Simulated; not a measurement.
# Zn2Cs2Be6, r2SCAN with spin-orbit coupling: a self-consistent calculation at fixed positions

Program: an electronic-structure code (development build), plane waves with its own PAW datasets. The cell is a known structure type with other elements put in, at an estimated volume. It was generated, and needn't be a real material.

## Input

Lengths are in Å, energies in eV and positions fractional. Keys for the starting density, mixing and convergence are left out.

```yaml
crystal:
  lattice:
    - [3.090219, 5.352415, 0.0]
    - [-3.090219, 5.352415, 0.0]
    - [0.0, 0.0, 5.159891]
  atoms:
    - { symbol: Zn, position: [0.0, 0.0, 0.0] }
    - { symbol: Zn, position: [0.0, 0.0, 0.5] }
    - { symbol: Cs, position: [0.3333, 0.3334, 0.75] }
    - { symbol: Cs, position: [0.6666, 0.6667, 0.25] }
    - { symbol: Be, position: [0.16, 0.16, 0.25] }
    - { symbol: Be, position: [0.84, 0.32, 0.75] }
    - { symbol: Be, position: [0.68, 0.16, 0.25] }
    - { symbol: Be, position: [0.84, 0.84, 0.75] }
    - { symbol: Be, position: [0.16, 0.68, 0.25] }
    - { symbol: Be, position: [0.32, 0.84, 0.75] }
kpoints:
  mp_grid: { grid: [4, 4, 4], shift: [0.0, 0.0, 0.5] }
magnetization:
  noncollinear: true
  spin_orbit: true
scf:
  occupations: { method: fermi_dirac }
hamiltonian:
  pseudopotentials: { kind: paw_fr }
  xc: r2scan
basis:
  ecutwfc: 500
```

## Result

- Free energy: -18540.5746 eV per cell, -1854.0575 eV per atom (its zero depends on the PAW datasets)
- Energy extrapolated to zero smearing: -18540.5231 eV per cell
- Valence electrons: 54
- k-points at the start of the run: 14
- Spin: spinor wavefunctions, with every site's spin moment under 0.01 μB

Electrons near each atom are the smooth valence density's integral over a sphere (radii in Å: Zn 1.40, Cs 1.40, Be 1.31). The spheres may overlap, only waves up to 11 Å⁻¹ are summed, and the values aren't ionic charges.

| Atom | Electrons |
|---|---|
| Zn 1 | 12.14 |
| Zn 2 | 12.14 |
| Cs 3 | 6.82 |
| Cs 4 | 6.82 |
| Be 5 | 1.72 |
| Be 6 | 1.72 |
| Be 7 | 1.72 |
| Be 8 | 1.72 |
| Be 9 | 1.72 |
| Be 10 | 1.72 |

Long-wave Fourier components of the smooth valence density, as its integral over the cell times exp(-iG·r), in electrons:

| h k l | d, Å | Re | Im |
|---|---|---|---|
| 1 0 0 | 5.352 | 16.8 | 0.00 |
| 0 1 0 | 5.352 | 16.8 | 0.00 |
| 1 1 0 | 5.352 | 16.8 | 0.00 |
| 0 1 1 | 3.715 | 5.98 | 0.00 |
| 0 1 -1 | 3.715 | -5.98 | 0.00 |
| 1 0 1 | 3.715 | 5.98 | 0.00 |
| 1 0 -1 | 3.715 | -5.98 | 0.00 |
| 1 1 1 | 3.715 | -5.99 | 0.00 |
| 1 1 -1 | 3.715 | 5.99 | 0.00 |
| 1 -1 0 | 3.090 | 22.7 | 0.00 |
| 2 1 0 | 3.090 | 22.7 | 0.00 |
| 1 2 0 | 3.090 | 22.7 | 0.00 |
| 2 0 0 | 2.676 | 12.2 | 0.00 |
| 0 2 0 | 2.676 | 12.2 | 0.00 |

This state isn't known to be the ground state.
